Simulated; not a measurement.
# Cd4Dy2, a composed functional: a self-consistent calculation at fixed positions

Program: an electronic-structure code (development build), plane waves with its own PAW datasets. The cell is a known structure type with other elements put in, at an estimated volume. It was generated, and needn't be a real material.

## Input

Lengths are in Å, energies in eV and positions fractional. Keys for the starting density, mixing and convergence are left out.

```yaml
crystal:
  lattice:
    - [0.0, 4.166629, 4.166629]
    - [4.166629, 0.0, 4.166629]
    - [4.166629, 4.166629, 0.0]
  atoms:
    - { symbol: Cd, position: [0.625, 0.625, 0.625] }
    - { symbol: Cd, position: [0.125, 0.625, 0.625] }
    - { symbol: Cd, position: [0.625, 0.625, 0.125] }
    - { symbol: Cd, position: [0.625, 0.125, 0.625] }
    - { symbol: Dy, position: [0.0, 0.0, 0.0] }
    - { symbol: Dy, position: [0.25, 0.25, 0.25] }
kpoints:
  mp_grid: { grid: [4, 4, 4], shift: [0.0, 0.0, 0.0] }
magnetization:
  spin_polarized: false
scf:
  occupations: { method: fermi_dirac }
  lower_state_search: standard
hamiltonian:
  pseudopotentials: { kind: paw }
  xc: { exchange: r2scan, correlation: pbe }
basis:
  ecutwfc: 500
```

## Result

- Free energy: -54296.9883 eV per cell, -9049.4980 eV per atom (its zero depends on the PAW datasets)
- Energy extrapolated to zero smearing: -54296.6565 eV per cell
- Valence electrons: 120
- k-points at the start of the run: 36 (the crystal's symmetry wasn't imposed)
- Spin: not polarised

Electrons near each atom are the smooth valence density's integral over a sphere (radii in Å: Cd 1.40, Dy 1.40). The spheres may overlap, only waves up to 11 Å⁻¹ are summed, and the values aren't ionic charges.

| Atom | Electrons |
|---|---|
| Cd 1 | 18.82 |
| Cd 2 | 18.82 |
| Cd 3 | 18.82 |
| Cd 4 | 18.82 |
| Dy 5 | 17.75 |
| Dy 6 | 17.75 |

Long-wave Fourier components of the smooth valence density, as its integral over the cell times exp(-iG·r), in electrons:

| h k l | d, Å | Re | Im |
|---|---|---|---|
| 0 0 1 | 4.811 | -7.75 | 7.75 |
| 0 1 0 | 4.811 | -7.75 | 7.75 |
| 1 0 0 | 4.811 | -7.75 | 7.75 |
| 1 1 1 | 4.811 | -7.75 | -7.75 |
| 0 1 -1 | 2.946 | 24.8 | 0.00 |
| 1 0 -1 | 2.946 | 24.8 | 0.00 |
| 1 1 2 | 2.946 | 24.8 | 0.00 |
| 1 2 1 | 2.946 | 24.8 | 0.00 |
| 1 -1 0 | 2.946 | 24.8 | 0.00 |
| 2 1 1 | 2.946 | 24.8 | 0.00 |
| 1 1 -1 | 2.513 | 27.6 | -27.6 |
| 1 2 0 | 2.513 | 27.6 | 27.6 |
| 2 1 0 | 2.513 | 27.6 | 27.6 |
| 2 2 1 | 2.513 | 27.6 | -27.6 |

This state isn't known to be the ground state.
